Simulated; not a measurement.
# Cr12Ir4, PBE: a self-consistent calculation at fixed positions

Program: an electronic-structure code (development build), plane waves with its own PAW datasets. The cell is a slab in vacuum. It was generated, and needn't be a real material.

## Input

Lengths are in Å, energies in eV and positions fractional. Keys for the starting density, mixing and convergence are left out.

```yaml
crystal:
  lattice:
    - [4.681248, 0.0, 0.0]
    - [-0.002815, 4.620957, 0.0]
    - [0.0, 0.0, 25.1963664]
  atoms:
    - { symbol: Cr, position: [0.519956, 0.258386, 0.47579097] }
    - { symbol: Cr, position: [0.541915, 0.264058, 0.66153196] }
    - { symbol: Cr, position: [0.016754, 0.503966, 0.42693249] }
    - { symbol: Cr, position: [0.025554, 0.508214, 0.61414187] }
    - { symbol: Cr, position: [0.513016, 0.750472, 0.47422481] }
    - { symbol: Cr, position: [0.537856, 0.752644, 0.66156896] }
    - { symbol: Cr, position: [0.005444, 0.50415, 0.33735023] }
    - { symbol: Cr, position: [0.012624, 0.501614, 0.5212608] }
    - { symbol: Cr, position: [0.754279, 0.993872, 0.3830896] }
    - { symbol: Cr, position: [0.779608, 0.01623, 0.57114901] }
    - { symbol: Cr, position: [0.24898, 0.006715, 0.38341376] }
    - { symbol: Cr, position: [0.266596, 0.99725, 0.56963305] }
    - { symbol: Ir, position: [0.022051, 0.00219, 0.47431554] }
    - { symbol: Ir, position: [0.047886, 0.996038, 0.66264977] }
    - { symbol: Ir, position: [0.496277, 0.498993, 0.38258751] }
    - { symbol: Ir, position: [0.527955, 0.503178, 0.56959165] }
kpoints:
  mp_grid: { grid: [4, 4, 1], shift: [0.0, 0.5, 0.0] }
magnetization:
  spin_polarized: false
scf:
  occupations: { method: fermi_dirac }
  lower_state_search: "off"
hamiltonian:
  pseudopotentials: { kind: paw }
  xc: pbe
efield:
  axis: 3
  dipole_correction: true
basis:
  ecutwfc: 420
```

## Result

- Free energy: -88266.8864 eV per cell, -5516.6804 eV per atom (its zero depends on the PAW datasets)
- Energy extrapolated to zero smearing: -88266.4409 eV per cell
- Valence electrons: 236
- k-points at the start of the run: 8
- Spin: not polarised

Electrons near each atom are the smooth valence density's integral over a sphere (radii in Å: Cr 1.40, Ir 1.40). The spheres may overlap, only waves up to 11 Å⁻¹ are summed, and the values aren't ionic charges.

| Atom | Electrons |
|---|---|
| Cr 1 | 13.86 |
| Cr 2 | 13.59 |
| Cr 3 | 13.94 |
| Cr 4 | 13.67 |
| Cr 5 | 13.86 |
| Cr 6 | 13.63 |
| Cr 7 | 13.30 |
| Cr 8 | 13.83 |
| Cr 9 | 13.67 |
| Cr 10 | 13.84 |
| Cr 11 | 13.74 |
| Cr 12 | 13.84 |
| Ir 13 | 16.31 |
| Ir 14 | 15.99 |
| Ir 15 | 16.20 |
| Ir 16 | 16.31 |

Long-wave Fourier components of the smooth valence density, as its integral over the cell times exp(-iG·r), in electrons:

| h k l | d, Å | Re | Im |
|---|---|---|---|
| 0 0 1 | 25.196 | -185 | 13.0 |
| 0 0 2 | 12.598 | 71.2 | -9.75 |
| 0 0 3 | 8.399 | 24.7 | -6.50 |
| 0 0 4 | 6.299 | -50.7 | 16.6 |
| 0 0 5 | 5.039 | 19.4 | -7.95 |
| 1 0 0 | 4.681 | 1.37 | -0.20 |
| 0 1 0 | 4.621 | -1.37 | 0.68 |
| 1 0 1 | 4.603 | -3.06 | -8.39 |
| 1 0 -1 | 4.603 | 1.28 | 9.19 |
| 0 1 1 | 4.545 | 1.33 | 11.7 |
| 0 1 -1 | 4.545 | 1.41 | -12.2 |
| 1 0 2 | 4.388 | 2.99 | 6.48 |
| 1 0 -2 | 4.388 | -2.64 | -7.91 |
| 0 1 2 | 4.338 | -1.13 | -10.3 |

This state isn't known to be the ground state.
